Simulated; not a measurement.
# Na3O2RhGd2S4, a composed functional: a self-consistent calculation at fixed positions

Program: an electronic-structure code (development build), plane waves with its own PAW datasets. The cell is a stack of two films. It was generated, and needn't be a real material.

## Input

Lengths are in Å, energies in eV and positions fractional. Keys for the starting density, mixing and convergence are left out.

```yaml
crystal:
  lattice:
    - [3.498813, -0.005695, 0.002362]
    - [-1.754339, 3.017247, -0.002633]
    - [0.014119, -0.010022, 20.992173]
  atoms:
    - { symbol: Na, position: [0.840127, 0.554405, 0.028731] }
    - { symbol: O, position: [0.845885, 0.555389, 0.155449] }
    - { symbol: O, position: [0.499829, 0.896339, 0.083371] }
    - { symbol: Rh, position: [0.185918, 0.222123, 0.119207] }
    - { symbol: Gd, position: [0.491025, 0.435914, 0.440265] }
    - { symbol: Gd, position: [0.15669, 0.786196, 0.840095] }
    - { symbol: S, position: [0.819548, 0.099873, 0.35252] }
    - { symbol: S, position: [0.499629, 0.455176, 0.750575] }
    - { symbol: S, position: [0.145085, 0.764735, 0.528859] }
    - { symbol: S, position: [0.829611, 0.108248, 0.930633] }
    - { symbol: Na, position: [0.166438, 0.77812, 0.241044] }
    - { symbol: Na, position: [0.819182, 0.104466, 0.640383] }
kpoints:
  mp_grid: { grid: [6, 6, 1], shift: [0.0, 0.5, 0.0] }
magnetization:
  spin_polarized: false
scf:
  occupations: { method: fermi_dirac, width: 0.018 }
  lower_state_search: standard
hamiltonian:
  pseudopotentials: { kind: paw }
  xc: { exchange: r2scan, correlation: pbesol }
basis:
  ecutwfc: 500
```

## Result

- Free energy: -34379.1082 eV per cell, -2864.9257 eV per atom (its zero depends on the PAW datasets)
- Energy extrapolated to zero smearing: -34379.1042 eV per cell
- Valence electrons: 116
- k-points at the start of the run: 18
- Spin: not polarised

Electrons near each atom are the smooth valence density's integral over a sphere (radii in Å: Na 1.40, O 0.95, Rh 1.40, Gd 1.40, S 1.32). The spheres may overlap, only waves up to 11 Å⁻¹ are summed, and the values aren't ionic charges.

| Atom | Electrons |
|---|---|
| Na 1 | 8.55 |
| O 2 | 5.65 |
| O 3 | 5.66 |
| Rh 4 | 16.21 |
| Gd 5 | 15.94 |
| Gd 6 | 15.91 |
| S 7 | 5.42 |
| S 8 | 5.40 |
| S 9 | 5.41 |
| S 10 | 5.41 |
| Na 11 | 8.39 |
| Na 12 | 8.17 |

Long-wave Fourier components of the smooth valence density, as its integral over the cell times exp(-iG·r), in electrons:

| h k l | d, Å | Re | Im |
|---|---|---|---|
| 0 0 1 | 20.992 | 13.5 | -9.77 |
| 0 0 2 | 10.496 | 6.73 | -4.44 |
| 0 0 3 | 6.997 | -23.1 | -22.8 |
| 0 0 4 | 5.248 | -19.3 | -1.33 |
| 0 0 5 | 4.198 | -2.02 | -20.1 |
| 0 0 6 | 3.499 | -0.66 | 13.3 |
| 1 -1 0 | 3.030 | -0.06 | -12.1 |
| 1 0 0 | 3.022 | 8.74 | -6.91 |
| 0 1 0 | 3.014 | -4.02 | 3.31 |
| 1 -1 1 | 3.000 | -12.2 | -14.7 |
| 0 0 7 | 2.999 | 8.62 | 9.35 |
| 1 -1 -1 | 2.999 | -4.34 | 0.16 |
| 1 0 1 | 2.991 | 9.78 | -3.65 |
| 1 0 -1 | 2.991 | 18.7 | -6.58 |

This state isn't known to be the ground state.
